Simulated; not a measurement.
# LaO6Ba2Ru, r2SCAN: a self-consistent calculation at fixed positions

Program: an electronic-structure code (development build), plane waves with its own PAW datasets. The cell is strained, with displaced atoms. It was generated, and needn't be a real material.

## Input

Lengths are in Å, energies in eV and positions fractional. Keys for the starting density, mixing and convergence are left out.

```yaml
crystal:
  lattice:
    - [3.12283, 3.140781, 4.456397]
    - [3.027127, -2.967057, 4.417344]
    - [6.135751, 0.098458, 0.045134]
  atoms:
    - { symbol: La, position: [0.497613, 0.493722, 0.004374] }
    - { symbol: O, position: [0.213606, 0.748085, 0.292776] }
    - { symbol: O, position: [0.787959, 0.253921, 0.705243] }
    - { symbol: O, position: [0.80365, 0.249841, 0.231936] }
    - { symbol: O, position: [0.199291, 0.751684, 0.75791] }
    - { symbol: Ba, position: [0.747858, 0.745551, 0.251433] }
    - { symbol: Ba, position: [0.244299, 0.260351, 0.748545] }
    - { symbol: Ru, position: [0.004427, 0.998607, 0.503234] }
    - { symbol: O, position: [0.266809, 0.183905, 0.272596] }
    - { symbol: O, position: [0.733339, 0.817421, 0.717366] }
kpoints:
  mp_grid: { grid: [4, 4, 4], shift: [0.5, 0.5, 0.0] }
magnetization:
  spin_polarized: false
scf:
  occupations: { method: fermi_dirac, width: 0.1149 }
  lower_state_search: "off"
hamiltonian:
  pseudopotentials: { kind: paw }
  xc: r2scan
basis:
  ecutwfc: 500
```

## Result

- Free energy: -27505.5199 eV per cell, -2750.5520 eV per atom (its zero depends on the PAW datasets)
- Energy extrapolated to zero smearing: -27505.3471 eV per cell
- Valence electrons: 83
- k-points at the start of the run: 32
- Spin: not polarised

Electrons near each atom are the smooth valence density's integral over a sphere (radii in Å: La 1.40, O 0.95, Ba 1.40, Ru 1.40). The spheres may overlap, only waves up to 11 Å⁻¹ are summed, and the values aren't ionic charges.

| Atom | Electrons |
|---|---|
| La 1 | 8.36 |
| O 2 | 5.68 |
| O 3 | 5.69 |
| O 4 | 5.64 |
| O 5 | 5.66 |
| Ba 6 | 7.31 |
| Ba 7 | 7.32 |
| Ru 8 | 15.51 |
| O 9 | 5.66 |
| O 10 | 5.63 |

Long-wave Fourier components of the smooth valence density, as the integral over the cell of the density times exp(-iG·r), in electrons:

| h k l | d, Å | Re | Im |
|---|---|---|---|
| 1 1 1 | 5.057 | -10.3 | 0.56 |
| 1 0 0 | 5.056 | 10.7 | -0.48 |
| 0 0 1 | 5.017 | -9.67 | -0.01 |
| 0 1 0 | 4.987 | 9.32 | -0.19 |
| 1 1 0 | 4.414 | 17.6 | -0.16 |
| 1 0 1 | 4.397 | -17.8 | 0.84 |
| 0 1 1 | 4.260 | -17.9 | -0.72 |
| 2 1 1 | 3.142 | -13.4 | 0.64 |
| 0 1 -1 | 3.089 | -13.0 | -0.94 |
| 1 0 -1 | 3.072 | -12.1 | -0.32 |
| 1 1 2 | 3.067 | 12.1 | -0.46 |
| 1 2 1 | 3.059 | -12.7 | 0.06 |
| 1 -1 0 | 3.053 | 10.9 | -0.09 |
| 2 1 0 | 2.666 | 12.4 | -0.79 |

This state isn't known to be the ground state.
